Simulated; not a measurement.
# Tl2Ba3Cl2C5, r2SCAN with spin-orbit coupling: a self-consistent calculation at fixed positions

Program: an electronic-structure code (development build), plane waves with its own PAW datasets. The cell is a known structure type with other elements put in, at an estimated volume. It was generated, and needn't be a real material.

## Input

Lengths are in Å, energies in eV and positions fractional. Keys for the starting density, mixing and convergence are left out.

```yaml
crystal:
  lattice:
    - [0.0, 4.359206, 0.0]
    - [4.359206, 0.0, 0.0]
    - [2.179603, 2.179603, -12.710633]
  atoms:
    - { symbol: Tl, position: [0.5828, 0.5828, 0.8344] }
    - { symbol: Tl, position: [0.4172, 0.4172, 0.1656] }
    - { symbol: Ba, position: [0.0, 0.0, 0.0] }
    - { symbol: Ba, position: [0.1643, 0.1643, 0.6714] }
    - { symbol: Ba, position: [0.8357, 0.8357, 0.3286] }
    - { symbol: Cl, position: [0.7095, 0.7095, 0.581] }
    - { symbol: Cl, position: [0.2905, 0.2905, 0.419] }
    - { symbol: C, position: [0.5, 0.5, 0.0] }
    - { symbol: C, position: [0.5907, 0.0907, 0.8186] }
    - { symbol: C, position: [0.0907, 0.5907, 0.8186] }
    - { symbol: C, position: [0.4093, 0.9093, 0.1814] }
    - { symbol: C, position: [0.9093, 0.4093, 0.1814] }
kpoints:
  mp_grid: { grid: [4, 4, 2], shift: [0.5, 0.5, 0.0] }
magnetization:
  noncollinear: true
  spin_orbit: true
scf:
  occupations: { method: fermi_dirac, width: 0.0343 }
hamiltonian:
  pseudopotentials: { kind: paw_fr }
  xc: r2scan
basis:
  ecutwfc: 500
```

## Result

- Free energy: -44117.7929 eV per cell, -3676.4827 eV per atom (its zero depends on the PAW datasets)
- Energy extrapolated to zero smearing: -44117.7768 eV per cell
- Valence electrons: 90
- k-points at the start of the run: 12
- Spin: spinor wavefunctions, with every site's spin moment under 0.01 μB

Electrons near each atom are the smooth valence density's integral over a sphere (radii in Å: Tl 1.40, Ba 1.40, Cl 1.28, C 1.06). The spheres may overlap, only waves up to 11 Å⁻¹ are summed, and the values aren't ionic charges.

| Atom | Electrons |
|---|---|
| Tl 1 | 11.80 |
| Tl 2 | 11.80 |
| Ba 3 | 7.40 |
| Ba 4 | 7.39 |
| Ba 5 | 7.39 |
| Cl 6 | 6.25 |
| Cl 7 | 6.25 |
| C 8 | 3.51 |
| C 9 | 3.48 |
| C 10 | 3.48 |
| C 11 | 3.48 |
| C 12 | 3.48 |

Long-wave Fourier components of the smooth valence density, as its integral over the cell times exp(-iG·r), in electrons:

| h k l | d, Å | Re | Im |
|---|---|---|---|
| 0 0 1 | 12.711 | 11.7 | 0.00 |
| 0 0 2 | 6.355 | -10.9 | 0.00 |
| 0 1 0 | 4.296 | -10.2 | 0.00 |
| 0 1 1 | 4.296 | -10.2 | 0.00 |
| 1 0 0 | 4.296 | -10.2 | 0.00 |
| 1 0 1 | 4.296 | -10.2 | 0.00 |
| 0 0 3 | 4.237 | -11.0 | 0.00 |
| 0 1 2 | 3.876 | -1.56 | 0.00 |
| 0 1 -1 | 3.876 | -1.56 | 0.00 |
| 1 0 2 | 3.876 | -1.56 | 0.00 |
| 1 0 -1 | 3.876 | -1.56 | 0.00 |
| 0 1 3 | 3.309 | 10.2 | 0.00 |
| 0 1 -2 | 3.309 | 10.2 | 0.00 |
| 1 0 3 | 3.309 | 10.2 | 0.00 |

A later search on this cell and these settings reached a lower state, so the state above isn't the ground state.
